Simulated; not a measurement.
# Li4Be2Si2O8, r2SCAN: a self-consistent calculation at fixed positions

Program: an electronic-structure code (development build), plane waves with its own PAW datasets. The cell matches entry 9013066 of the Crystallography Open Database, at 0.978 times its volume per atom.

## Input

Lengths are in Å, energies in eV and positions fractional. Keys for the starting density, mixing and convergence are left out.

```yaml
crystal:
  lattice:
    - [4.644899, 0.0, 0.0]
    - [0.0, 4.912873, 0.0]
    - [-0.035045, 0.0, 6.083924]
  atoms:
    - { symbol: Li, position: [0.0, 0.162, 0.56] }
    - { symbol: Li, position: [0.5, 0.838, 0.06] }
    - { symbol: Li, position: [0.5, 0.325, 0.735] }
    - { symbol: Li, position: [0.0, 0.675, 0.235] }
    - { symbol: Be, position: [0.52, 0.33, 0.245] }
    - { symbol: Be, position: [0.02, 0.67, 0.745] }
    - { symbol: Si, position: [0.0, 0.17, 0.0] }
    - { symbol: Si, position: [0.5, 0.83, 0.5] }
    - { symbol: O, position: [0.355, 0.16, 0.05] }
    - { symbol: O, position: [0.855, 0.84, 0.55] }
    - { symbol: O, position: [0.42, 0.15, 0.455] }
    - { symbol: O, position: [0.92, 0.85, 0.955] }
    - { symbol: O, position: [0.42, 0.65, 0.235] }
    - { symbol: O, position: [0.92, 0.35, 0.735] }
    - { symbol: O, position: [0.845, 0.345, 0.205] }
    - { symbol: O, position: [0.345, 0.655, 0.705] }
kpoints:
  mp_grid: { grid: [4, 4, 3], shift: [0.5, 0.5, 0.5] }
magnetization:
  spin_polarized: false
scf:
  occupations: { method: fermi_dirac }
  lower_state_search: "off"
hamiltonian:
  pseudopotentials: { kind: paw }
  xc: r2scan
basis:
  ecutwfc: 500
```

## Result

- Free energy: -6853.6552 eV per cell, -428.3534 eV per atom (its zero depends on the PAW datasets)
- Energy extrapolated to zero smearing: -6853.6552 eV per cell
- Valence electrons: 72
- k-points at the start of the run: 12
- Spin: not polarised

Electrons near each atom are the smooth valence density's integral over a sphere (radii in Å: Li 1.40, Be 1.31, Si 1.40, O 0.95). The spheres may overlap, only waves up to 11 Å⁻¹ are summed, and the values aren't ionic charges.

| Atom | Electrons |
|---|---|
| Li 1 | 5.81 |
| Li 2 | 5.81 |
| Li 3 | 3.95 |
| Li 4 | 3.95 |
| Be 5 | 4.92 |
| Be 6 | 4.92 |
| Si 7 | 6.07 |
| Si 8 | 6.07 |
| O 9 | 5.93 |
| O 10 | 5.93 |
| O 11 | 5.93 |
| O 12 | 5.93 |
| O 13 | 5.90 |
| O 14 | 5.90 |
| O 15 | 5.94 |
| O 16 | 5.94 |

Long-wave Fourier components of the smooth valence density, as its integral over the cell times exp(-iG·r), in electrons:

| h k l | d, Å | Re | Im |
|---|---|---|---|
| 0 1 0 | 4.913 | 1.06 | 0.00 |
| 0 1 1 | 3.822 | -1.21 | -0.83 |
| 0 1 -1 | 3.822 | 1.21 | -0.83 |
| 1 0 -1 | 3.702 | 3.22 | -7.84 |
| 1 0 1 | 3.682 | 2.12 | 5.66 |
| 1 1 0 | 3.375 | 0.30 | -0.36 |
| 1 -1 0 | 3.375 | -0.30 | 0.36 |
| 0 0 2 | 3.042 | -1.75 | -10.7 |
| 1 1 -1 | 2.957 | 3.65 | -4.56 |
| 1 -1 -1 | 2.957 | 3.65 | -4.56 |
| 1 1 1 | 2.946 | -3.36 | 0.07 |
| 1 -1 1 | 2.946 | -3.36 | 0.07 |
| 0 1 2 | 2.586 | 20.2 | 2.52 |
| 0 1 -2 | 2.586 | 20.2 | -2.52 |

This state isn't known to be the ground state.
